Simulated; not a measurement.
# KLuS2, a composed functional: a self-consistent calculation at fixed positions

Program: an electronic-structure code (development build), plane waves with its own PAW datasets. The cell is a known structure type with other elements put in, at an estimated volume. It was generated, and needn't be a real material.

## Input

Lengths are in Å, energies in eV and positions fractional. Keys for the starting density, mixing and convergence are left out.

```yaml
crystal:
  lattice:
    - [1.972731, 3.416869, 0.0]
    - [-1.972731, 3.416869, 0.0]
    - [-1.972731, 1.138953, 7.200996]
  atoms:
    - { symbol: K, position: [0.0, 0.0, 0.0] }
    - { symbol: Lu, position: [0.5, 0.0, 0.5] }
    - { symbol: S, position: [0.23407, 0.53186, 0.70221] }
    - { symbol: S, position: [0.76593, 0.46814, 0.29779] }
kpoints:
  mp_grid: { grid: [3, 3, 2], shift: [0, 0, 0] }
magnetization:
  spin_polarized: false
scf:
  occupations: { method: fermi_dirac, width: 0.0247 }
hamiltonian:
  pseudopotentials: { kind: paw }
  xc:
    exchange: pbe
    correlation: pbe
    exx: { coeff: 0.17, omega: 0.178 }
basis:
  ecutwfc: 420
```

## Result

The hybrid ran on the mesh above. Its free energy and density were then corrected to a 5×6×3 mesh, by adding the change that a PBE run showed between the two meshes.

- Free energy: -18083.2919 eV per cell, -4520.8230 eV per atom (its zero depends on the PAW datasets)
- Valence electrons: 46
- k-points at the start of the run: 8
- Spin: not polarised

Electrons near each atom are the smooth valence density's integral over a sphere (radii in Å: K 1.40, Lu 1.40, S 1.32). The spheres may overlap, only waves up to 11 Å⁻¹ are summed, and the values aren't ionic charges.

| Atom | Electrons |
|---|---|
| K 1 | 7.87 |
| Lu 2 | 22.81 |
| S 3 | 5.44 |
| S 4 | 5.44 |

Long-wave Fourier components of the smooth valence density, as its integral over the cell times exp(-iG·r), in electrons:

| h k l | d, Å | Re | Im |
|---|---|---|---|
| 0 0 1 | 7.201 | -18.2 | 0.00 |
| 0 0 2 | 3.600 | 18.8 | 0.00 |
| 0 1 1 | 3.375 | -12.0 | 0.00 |
| 1 0 0 | 3.375 | -12.0 | 0.00 |
| 1 1 0 | 3.375 | -12.0 | 0.00 |
| 0 1 0 | 3.258 | 17.3 | 0.00 |
| 1 0 -1 | 3.258 | 17.3 | 0.00 |
| 1 1 1 | 3.258 | 17.3 | 0.00 |
| 0 1 2 | 2.888 | 26.3 | 0.00 |
| 1 0 1 | 2.888 | 26.3 | 0.00 |
| 1 1 -1 | 2.888 | 26.3 | 0.00 |
| 1 0 -2 | 2.680 | -9.43 | 0.00 |
| 1 1 2 | 2.680 | -9.43 | 0.00 |
| 0 1 -1 | 2.680 | -9.43 | 0.00 |

This state isn't known to be the ground state.
